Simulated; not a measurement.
# CaHN2, a composed functional: a self-consistent calculation at fixed positions

Program: an electronic-structure code (development build), plane waves with its own PAW datasets. The cell is a crystal's, with a point defect. It was generated, and needn't be a real material.

## Input

Lengths are in Å, energies in eV and positions fractional. Keys for the starting density, mixing and convergence are left out.

```yaml
crystal:
  lattice:
    - [0.073323, -1.913958, 3.150414]
    - [1.183926, -1.533191, -3.169032]
    - [4.129676, 1.554841, 3.307933]
  atoms:
    - { symbol: Ca, position: [0.005634, 0.002942, 0.005545] }
    - { symbol: H, position: [0.510506, 0.496202, 0.498435] }
    - { symbol: "N", position: [0.590822, 0.420521, 0.243151] }
    - { symbol: "N", position: [0.412184, 0.577406, 0.753241] }
kpoints:
  mp_grid: { grid: [6, 6, 4], shift: [0.0, 0.0, 0.0] }
magnetization:
  spin_polarized: false
scf:
  occupations: { method: fermi_dirac, width: 0.0281 }
  lower_state_search: "off"
hamiltonian:
  pseudopotentials: { kind: paw }
  xc: { exchange: r2scan, correlation: pbe }
basis:
  ecutwfc: 500
```

## Result

- Free energy: -2603.7643 eV per cell, -650.9411 eV per atom (its zero depends on the PAW datasets)
- Energy extrapolated to zero smearing: -2603.7566 eV per cell
- Valence electrons: 21
- k-points at the start of the run: 76
- Spin: not polarised

Electrons near each atom are the smooth valence density's integral over a sphere (radii in Å: Ca 1.40, H 0.66, N 1.02). The spheres may overlap, only waves up to 11 Å⁻¹ are summed, and the values aren't ionic charges.

| Atom | Electrons |
|---|---|
| Ca 1 | 8.55 |
| H 2 | 0.77 |
| N 3 | 4.57 |
| N 4 | 4.55 |

Long-wave Fourier components of the smooth valence density, as the integral over the cell of the density times exp(-iG·r), in electrons:

| h k l | d, Å | Re | Im |
|---|---|---|---|
| 0 0 1 | 4.942 | 7.17 | -0.28 |
| 1 -1 1 | 3.176 | -0.67 | -0.24 |
| 0 1 0 | 3.100 | -0.81 | -0.16 |
| 1 0 0 | 3.089 | -0.58 | -0.11 |
| 0 1 -1 | 2.976 | 9.07 | 0.08 |
| 1 0 1 | 2.942 | 9.35 | -0.41 |
| 1 -1 0 | 2.880 | 9.10 | -0.21 |
| 1 -1 2 | 2.503 | 2.14 | -0.47 |
| 0 0 2 | 2.471 | -0.52 | -0.46 |
| 1 0 -1 | 2.384 | 2.01 | 0.01 |
| 0 1 1 | 2.376 | 2.31 | -0.26 |
| 0 1 -2 | 2.216 | 8.18 | 0.14 |
| 1 0 2 | 2.192 | 7.89 | -0.35 |
| 1 -1 -1 | 2.114 | 7.54 | 0.02 |

This state isn't known to be the ground state.
